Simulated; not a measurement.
# PtCs2Cl6, CAM-B3LYP: a self-consistent calculation at fixed positions

Program: an electronic-structure code (development build), plane waves with its own PAW datasets. The cell is strained, with displaced atoms. It was generated, and needn't be a real material.

## Input

Lengths are in Å, energies in eV and positions fractional. Keys for the starting density, mixing and convergence are left out.

```yaml
crystal:
  lattice:
    - [-0.144819, 5.197565, 5.282628]
    - [4.987423, -0.041541, 5.17935]
    - [5.009781, 5.116645, -0.063899]
  atoms:
    - { symbol: Pt, position: [0.004273, 0.032377, 0.003597] }
    - { symbol: Cs, position: [0.266298, 0.229697, 0.271042] }
    - { symbol: Cs, position: [0.741808, 0.76423, 0.753749] }
    - { symbol: Cl, position: [0.810922, 0.212572, 0.226598] }
    - { symbol: Cl, position: [0.222611, 0.742359, 0.233777] }
    - { symbol: Cl, position: [0.210799, 0.748884, 0.783608] }
    - { symbol: Cl, position: [0.753851, 0.253667, 0.760203] }
    - { symbol: Cl, position: [0.261499, 0.207291, 0.772409] }
    - { symbol: Cl, position: [0.772554, 0.759083, 0.240872] }
kpoints:
  mp_grid: { grid: [2, 2, 2], shift: [0, 0, 0] }
magnetization:
  spin_polarized: false
scf:
  occupations: { method: fermi_dirac }
hamiltonian:
  pseudopotentials: { kind: paw }
  xc: cam_b3lyp
basis:
  ecutwfc: 420
```

## Result

The hybrid ran on the mesh above. Its free energy and density were then corrected to a 3×3×3 mesh, by adding the change that a BLYP run showed between the two meshes.

- Free energy: -30463.8392 eV per cell, -3384.8710 eV per atom (its zero depends on the PAW datasets)
- Valence electrons: 78
- k-points at the start of the run: 8
- Spin: not polarised

Electrons near each atom are the smooth valence density's integral over a sphere (radii in Å: Pt 1.40, Cs 1.40, Cl 1.28). The spheres may overlap, only waves up to 11 Å⁻¹ are summed, and the values aren't ionic charges.

| Atom | Electrons |
|---|---|
| Pt 1 | 17.04 |
| Cs 2 | 6.68 |
| Cs 3 | 6.68 |
| Cl 4 | 6.53 |
| Cl 5 | 6.19 |
| Cl 6 | 6.18 |
| Cl 7 | 6.15 |
| Cl 8 | 6.24 |
| Cl 9 | 6.14 |

Long-wave Fourier components of the smooth valence density, as the integral over the cell of the density times exp(-iG·r), in electrons:

| h k l | d, Å | Re | Im |
|---|---|---|---|
| 1 0 0 | 6.096 | 19.8 | -0.59 |
| 0 0 1 | 5.968 | 19.0 | -0.32 |
| 0 1 0 | 5.936 | 19.3 | -2.53 |
| 1 1 1 | 5.870 | 18.6 | -3.39 |
| 1 1 0 | 5.261 | 13.5 | -1.77 |
| 1 0 1 | 5.177 | 14.0 | -3.28 |
| 0 1 1 | 5.068 | 13.9 | -2.53 |
| 1 0 -1 | 3.710 | 13.0 | 1.75 |
| 2 1 1 | 3.703 | 11.6 | -4.96 |
| 0 1 -1 | 3.677 | 11.8 | -1.33 |
| 1 -1 0 | 3.665 | 12.1 | 0.98 |
| 1 2 1 | 3.592 | 10.3 | -6.78 |
| 1 1 2 | 3.579 | 11.4 | -6.31 |
| 2 1 0 | 3.199 | 14.9 | -2.44 |

This state isn't known to be the ground state.
